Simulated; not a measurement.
# SnH4, LDA: a self-consistent calculation at fixed positions

Program: an electronic-structure code (development build), plane waves with its own PAW datasets. The system is an isolated atom, molecule or cluster in a periodic box.

## Input

Lengths are in Å, energies in eV and positions fractional. Keys for the starting density, mixing and convergence are left out.

```yaml
crystal:
  lattice:
    - [13.557737, 0.0, 0.0]
    - [0.0, 13.473751, 0.0]
    - [0.0, 0.0, 13.264251]
  atoms:
    - { symbol: Sn, position: [0.483698568, 0.487248626, 0.537590594] }
    - { symbol: H, position: [0.397756193, 0.400235545, 0.574062018] }
    - { symbol: H, position: [0.482371789, 0.497328746, 0.406556996] }
    - { symbol: H, position: [0.464998741, 0.599764455, 0.593443004] }
    - { symbol: H, position: [0.602243807, 0.442818903, 0.569917341] }
kpoints:
  mp_grid: { grid: [1, 1, 1], shift: [0.0, 0.0, 0.0] }
magnetization:
  spin_polarized: false
scf:
  occupations: { method: fermi_dirac }
  lower_state_search: "off"
hamiltonian:
  pseudopotentials: { kind: paw }
  xc: lda
basis:
  ecutwfc: 420
```

## Result

- Free energy: -5940.1424 eV per cell, -1188.0285 eV per atom (its zero depends on the PAW datasets)
- Energy extrapolated to zero smearing: -5940.1424 eV per cell
- Valence electrons: 18
- k-points at the start of the run: 1
- Spin: not polarised

Electrons near each atom are the smooth valence density's integral over a sphere (radii in Å: Sn 1.40, H 0.66). The spheres may overlap, only waves up to 11 Å⁻¹ are summed, and the values aren't ionic charges.

| Atom | Electrons |
|---|---|
| Sn 1 | 12.60 |
| H 2 | 0.63 |
| H 3 | 0.62 |
| H 4 | 0.63 |
| H 5 | 0.61 |

Long-wave Fourier components of the smooth valence density, as its integral over the cell times exp(-iG·r), in electrons:

| h k l | d, Å | Re | Im |
|---|---|---|---|
| 1 0 0 | 13.558 | -17.0 | -1.69 |
| 0 1 0 | 13.474 | -17.0 | -1.46 |
| 0 0 1 | 13.264 | -16.5 | 4.01 |
| 1 1 0 | 9.557 | 15.9 | 2.75 |
| 1 -1 0 | 9.557 | 16.1 | 0.29 |
| 1 0 1 | 9.481 | 16.0 | -2.15 |
| 1 0 -1 | 9.481 | 15.2 | 5.24 |
| 0 1 1 | 9.452 | 15.9 | -2.28 |
| 0 1 -1 | 9.452 | 15.3 | 5.05 |
| 1 1 1 | 7.754 | -15.2 | 0.79 |
| 1 1 -1 | 7.754 | -14.1 | -5.95 |
| 1 -1 1 | 7.754 | -15.0 | 3.20 |
| 1 -1 -1 | 7.754 | -14.8 | -3.62 |
| 2 0 0 | 6.779 | 14.3 | 3.08 |

This state isn't known to be the ground state.
